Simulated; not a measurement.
# Sn4Er4Rh4, PBE: a self-consistent calculation at fixed positions

Program: an electronic-structure code (development build), plane waves with its own PAW datasets. The cell is a known structure type with other elements put in, then strained and with its atoms displaced. It was generated, and needn't be a real material.

## Input

Lengths are in Å, energies in eV and positions fractional. Keys for the starting density, mixing and convergence are left out.

```yaml
crystal:
  lattice:
    - [7.312291, -0.00255, 0.019435]
    - [-0.001608, 4.597341, -0.031074]
    - [0.021109, -0.053512, 8.091446]
  atoms:
    - { symbol: Sn, position: [0.304396, 0.240261, 0.397865] }
    - { symbol: Sn, position: [0.198429, 0.746388, 0.901398] }
    - { symbol: Sn, position: [0.794418, 0.232642, 0.077874] }
    - { symbol: Sn, position: [0.68932, 0.764838, 0.599819] }
    - { symbol: Er, position: [0.998074, 0.247838, 0.713148] }
    - { symbol: Er, position: [0.496957, 0.731683, 0.186803] }
    - { symbol: Er, position: [0.497302, 0.26269, 0.81003] }
    - { symbol: Er, position: [0.000266, 0.757213, 0.301023] }
    - { symbol: Rh, position: [0.206462, 0.251017, 0.080465] }
    - { symbol: Rh, position: [0.311413, 0.764599, 0.587824] }
    - { symbol: Rh, position: [0.700255, 0.250356, 0.413813] }
    - { symbol: Rh, position: [0.788561, 0.76319, 0.921837] }
kpoints:
  mp_grid: { grid: [3, 4, 3], shift: [0.5, 0.0, 0.0] }
magnetization:
  spin_polarized: false
scf:
  occupations: { method: fermi_dirac }
  lower_state_search: "off"
hamiltonian:
  pseudopotentials: { kind: paw }
  xc: pbe
basis:
  ecutwfc: 420
```

## Result

- Free energy: -98061.4226 eV per cell, -8171.7852 eV per atom (its zero depends on the PAW datasets)
- Energy extrapolated to zero smearing: -98060.2416 eV per cell
- Valence electrons: 212
- k-points at the start of the run: 19
- Spin: not polarised

Electrons near each atom are the smooth valence density's integral over a sphere (radii in Å: Sn 1.40, Er 1.40, Rh 1.40). The spheres may overlap, only waves up to 11 Å⁻¹ are summed, and the values aren't ionic charges.

| Atom | Electrons |
|---|---|
| Sn 1 | 12.36 |
| Sn 2 | 12.41 |
| Sn 3 | 12.44 |
| Sn 4 | 12.37 |
| Er 5 | 19.95 |
| Er 6 | 19.97 |
| Er 7 | 19.99 |
| Er 8 | 19.92 |
| Rh 9 | 16.23 |
| Rh 10 | 16.21 |
| Rh 11 | 16.15 |
| Rh 12 | 16.31 |

Long-wave Fourier components of the smooth valence density, as its integral over the cell times exp(-iG·r), in electrons:

| h k l | d, Å | Re | Im |
|---|---|---|---|
| 0 0 1 | 8.091 | 6.19 | 1.86 |
| 1 0 0 | 7.312 | -4.17 | -0.01 |
| 1 0 1 | 5.439 | 2.26 | 0.35 |
| 1 0 -1 | 5.411 | 3.76 | 0.51 |
| 0 1 0 | 4.597 | 2.49 | -0.17 |
| 0 0 2 | 4.045 | -12.1 | 3.04 |
| 0 1 -1 | 4.020 | -17.6 | -2.47 |
| 0 1 1 | 3.974 | 13.3 | -0.91 |
| 1 -1 0 | 3.893 | 3.80 | 2.74 |
| 1 1 0 | 3.891 | 3.67 | 0.46 |
| 2 0 0 | 3.656 | -5.48 | 0.97 |
| 1 0 2 | 3.548 | -11.9 | 7.60 |
| 1 0 -2 | 3.532 | 3.33 | -1.01 |
| 1 -1 1 | 3.527 | 9.30 | 1.33 |

This state isn't known to be the ground state.
